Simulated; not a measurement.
# Mo4Fe8, PBEsol: a self-consistent calculation at fixed positions

Program: an electronic-structure code (development build), plane waves with its own PAW datasets. The cell is a crystal's, with a point defect. It was generated, and needn't be a real material.

## Input

Lengths are in Å, energies in eV and positions fractional. Keys for the starting density, mixing and convergence are left out.

```yaml
crystal:
  lattice:
    - [4.700153, 0.006682, -0.011128]
    - [-2.344289, 4.057003, -0.015701]
    - [-0.018494, -0.040806, 7.816258]
  atoms:
    - { symbol: Mo, position: [0.327362, 0.688577, 0.571074] }
    - { symbol: Mo, position: [0.662738, 0.351178, 0.068627] }
    - { symbol: Fe, position: [0.345791, 0.672753, 0.934448] }
    - { symbol: Mo, position: [0.669348, 0.330781, 0.438562] }
    - { symbol: Fe, position: [0.049592, 0.012179, 0.498549] }
    - { symbol: Fe, position: [0.005797, 0.028669, 0.982061] }
    - { symbol: Fe, position: [0.181688, 0.365898, 0.258936] }
    - { symbol: Fe, position: [0.809794, 0.145574, 0.730278] }
    - { symbol: Fe, position: [0.629746, 0.797089, 0.268532] }
    - { symbol: Fe, position: [0.8397, 0.653279, 0.759035] }
    - { symbol: Fe, position: [0.166731, 0.833121, 0.246699] }
    - { symbol: Mo, position: [0.327044, 0.142971, 0.755689] }
kpoints:
  mp_grid: { grid: [5, 5, 3], shift: [0.5, 0.5, 0.0] }
magnetization:
  spin_polarized: false
scf:
  occupations: { method: fermi_dirac }
  lower_state_search: "off"
hamiltonian:
  pseudopotentials: { kind: paw }
  xc: pbesol
basis:
  ecutwfc: 420
```

## Result

- Free energy: -55178.3392 eV per cell, -4598.1949 eV per atom (its zero depends on the PAW datasets)
- Energy extrapolated to zero smearing: -55178.0320 eV per cell
- Valence electrons: 184
- k-points at the start of the run: 38
- Spin: not polarised

Electrons near each atom are the smooth valence density's integral over a sphere (radii in Å: Mo 1.40, Fe 1.40). The spheres may overlap, only waves up to 11 Å⁻¹ are summed, and the values aren't ionic charges.

| Atom | Electrons |
|---|---|
| Mo 1 | 12.85 |
| Mo 2 | 12.56 |
| Fe 3 | 15.69 |
| Mo 4 | 12.74 |
| Fe 5 | 16.55 |
| Fe 6 | 16.32 |
| Fe 7 | 16.47 |
| Fe 8 | 16.62 |
| Fe 9 | 16.41 |
| Fe 10 | 16.55 |
| Fe 11 | 16.34 |
| Mo 12 | 13.58 |

Long-wave Fourier components of the smooth valence density, as its integral over the cell times exp(-iG·r), in electrons:

| h k l | d, Å | Re | Im |
|---|---|---|---|
| 0 0 1 | 7.816 | -0.76 | 0.58 |
| 1 0 0 | 4.073 | 13.9 | -6.27 |
| 1 -1 0 | 4.063 | 12.0 | 2.62 |
| 0 1 0 | 4.060 | 13.9 | 7.66 |
| 0 0 2 | 3.908 | -20.0 | 7.44 |
| 1 0 -1 | 3.626 | 11.6 | -5.30 |
| 0 1 -1 | 3.619 | -10.6 | -3.08 |
| 1 -1 1 | 3.607 | 8.06 | 0.60 |
| 1 -1 -1 | 3.603 | -5.04 | 6.85 |
| 1 0 1 | 3.598 | -15.3 | 3.46 |
| 0 1 1 | 3.588 | 1.93 | 8.92 |
| 1 0 -2 | 2.833 | -2.11 | -5.72 |
| 0 1 -2 | 2.830 | 10.5 | -6.18 |
| 1 -1 2 | 2.818 | 0.90 | 4.08 |

This state isn't known to be the ground state.
